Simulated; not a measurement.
# Ge4Co4Sn4, PBE: a self-consistent calculation at fixed positions

Program: an electronic-structure code (development build), plane waves with its own PAW datasets. The cell is disordered. It was generated, and needn't be a real material.

## Input

Lengths are in Å, energies in eV and positions fractional. Keys for the starting density, mixing and convergence are left out.

```yaml
crystal:
  lattice:
    - [7.355364, 0.456824, 0.489248]
    - [-0.766603, 4.901533, -0.094372]
    - [0.036314, -0.940704, 6.169248]
  atoms:
    - { symbol: Ge, position: [0.727092, 0.599273, 0.838555] }
    - { symbol: Ge, position: [0.649138, 0.986175, 0.525145] }
    - { symbol: Ge, position: [0.099073, 0.955869, 0.656358] }
    - { symbol: Ge, position: [0.577547, 0.219785, 0.195917] }
    - { symbol: Co, position: [0.305336, 0.906454, 0.304442] }
    - { symbol: Co, position: [0.962768, 0.033843, 0.312251] }
    - { symbol: Co, position: [0.869127, 0.164283, 0.955347] }
    - { symbol: Co, position: [0.207066, 0.38738, 0.173845] }
    - { symbol: Sn, position: [0.831845, 0.540244, 0.396019] }
    - { symbol: Sn, position: [0.066394, 0.465133, 0.701883] }
    - { symbol: Sn, position: [0.428827, 0.392847, 0.589671] }
    - { symbol: Sn, position: [0.399512, 0.975009, 0.860374] }
kpoints:
  mp_grid: { grid: [3, 4, 3], shift: [0.5, 0.5, 0.5] }
magnetization:
  spin_polarized: false
scf:
  occupations: { method: fermi_dirac }
  lower_state_search: "off"
hamiltonian:
  pseudopotentials: { kind: paw }
  xc: pbe
basis:
  ecutwfc: 420
```

## Result

- Free energy: -61772.3508 eV per cell, -5147.6959 eV per atom (its zero depends on the PAW datasets)
- Energy extrapolated to zero smearing: -61772.0904 eV per cell
- Valence electrons: 180
- k-points at the start of the run: 18
- Spin: not polarised

Electrons near each atom are the smooth valence density's integral over a sphere (radii in Å: Ge 1.40, Co 1.39, Sn 1.40). The spheres may overlap, only waves up to 11 Å⁻¹ are summed, and the values aren't ionic charges.

| Atom | Electrons |
|---|---|
| Ge 1 | 12.82 |
| Ge 2 | 12.99 |
| Ge 3 | 13.25 |
| Ge 4 | 13.13 |
| Co 5 | 16.41 |
| Co 6 | 16.57 |
| Co 7 | 16.46 |
| Co 8 | 16.16 |
| Sn 9 | 12.48 |
| Sn 10 | 12.58 |
| Sn 11 | 12.43 |
| Sn 12 | 12.39 |

Long-wave Fourier components of the smooth valence density, as its integral over the cell times exp(-iG·r), in electrons:

| h k l | d, Å | Re | Im |
|---|---|---|---|
| 1 0 0 | 7.345 | 11.2 | -0.31 |
| 0 0 1 | 6.144 | -13.0 | -7.89 |
| 0 1 0 | 4.873 | 20.2 | -22.7 |
| 1 0 1 | 4.826 | -8.39 | 3.49 |
| 1 0 -1 | 4.607 | 9.33 | 3.25 |
| 1 -1 0 | 4.230 | -4.64 | -2.40 |
| 0 1 -1 | 4.165 | 8.54 | -3.97 |
| 1 1 0 | 3.911 | 1.70 | -6.47 |
| 1 -1 1 | 3.797 | -4.80 | 15.2 |
| 2 0 0 | 3.672 | -4.80 | 7.01 |
| 0 1 1 | 3.546 | -17.3 | -25.8 |
| 1 1 -1 | 3.471 | -7.82 | 0.60 |
| 1 -1 -1 | 3.237 | -9.83 | 9.05 |
| 2 0 1 | 3.220 | -1.77 | 20.6 |

This state isn't known to be the ground state.
